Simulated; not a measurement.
# CoN2C2S2, r2SCAN: a self-consistent calculation at fixed positions

Program: an electronic-structure code (development build), plane waves with its own PAW datasets. The cell is strained, with displaced atoms. It was generated, and needn't be a real material.

## Input

Lengths are in Å, energies in eV and positions fractional. Keys for the starting density, mixing and convergence are left out.

```yaml
crystal:
  lattice:
    - [0.07128, 3.589941, 0.016595]
    - [5.199806, -1.692992, 0.090333]
    - [1.605148, 0.007048, -5.623723]
  atoms:
    - { symbol: Co, position: [0.01044, 0.989374, 0.005966] }
    - { symbol: "N", position: [0.854018, 0.727681, 0.814669] }
    - { symbol: "N", position: [0.150805, 0.275381, 0.165734] }
    - { symbol: C, position: [0.75926, 0.518243, 0.758591] }
    - { symbol: C, position: [0.229981, 0.473736, 0.214438] }
    - { symbol: S, position: [0.61197, 0.228538, 0.728333] }
    - { symbol: S, position: [0.37699, 0.749826, 0.274316] }
kpoints:
  mp_grid: { grid: [5, 4, 3], shift: [0.0, 0.5, 0.0] }
magnetization:
  spin_polarized: true
scf:
  occupations: { method: fermi_dirac, width: 0.0151 }
hamiltonian:
  pseudopotentials: { kind: paw }
  xc: r2scan
basis:
  ecutwfc: 500
```

## Result

- Free energy: -8214.6817 eV per cell, -1173.5260 eV per atom (its zero depends on the PAW datasets)
- Energy extrapolated to zero smearing: -8214.6817 eV per cell
- Valence electrons: 47
- k-points at the start of the run: 30
- Spin: collinear
- Total spin moment of the cell: about 3.0 μB

Electrons near each atom are the smooth valence density's integral over a sphere (radii in Å: Co 1.39, N 1.02, C 1.06, S 1.32). The spheres may overlap, only waves up to 11 Å⁻¹ are summed, and the values aren't ionic charges. The spin moments are the program's own, from other spheres that don't overlap.

| Atom | Electrons | Spin moment, μB |
|---|---|---|
| Co 1 | 16.53 | 2.37 |
| N 2 | 5.26 | 0.06 |
| N 3 | 5.45 | 0.04 |
| C 4 | 4.77 | -0.01 |
| C 5 | 5.05 | 0.00 |
| S 6 | 5.85 | 0.04 |
| S 7 | 5.86 | 0.04 |

Long-wave Fourier components of the smooth valence density, as its integral over the cell times exp(-iG·r), in electrons:

| h k l | d, Å | Re | Im |
|---|---|---|---|
| 0 0 1 | 5.653 | 18.9 | -0.22 |
| 0 1 0 | 5.058 | 7.88 | 0.89 |
| 0 1 1 | 4.367 | 12.7 | 0.30 |
| 1 0 0 | 3.425 | 13.5 | -1.11 |
| 0 1 -1 | 3.365 | 12.9 | 0.47 |
| 1 -1 0 | 3.339 | 14.0 | -1.59 |
| 1 0 1 | 3.038 | 2.08 | -2.04 |
| 1 -1 -1 | 2.999 | 2.93 | -0.62 |
| 1 0 -1 | 2.832 | 26.1 | -0.88 |
| 0 0 2 | 2.826 | 0.00 | -2.00 |
| 0 1 2 | 2.791 | 9.72 | 0.01 |
| 1 -1 1 | 2.766 | 25.2 | -1.47 |
| 0 2 1 | 2.567 | 13.0 | 1.41 |
| 0 2 0 | 2.529 | 5.28 | 1.30 |

This state isn't known to be the ground state.
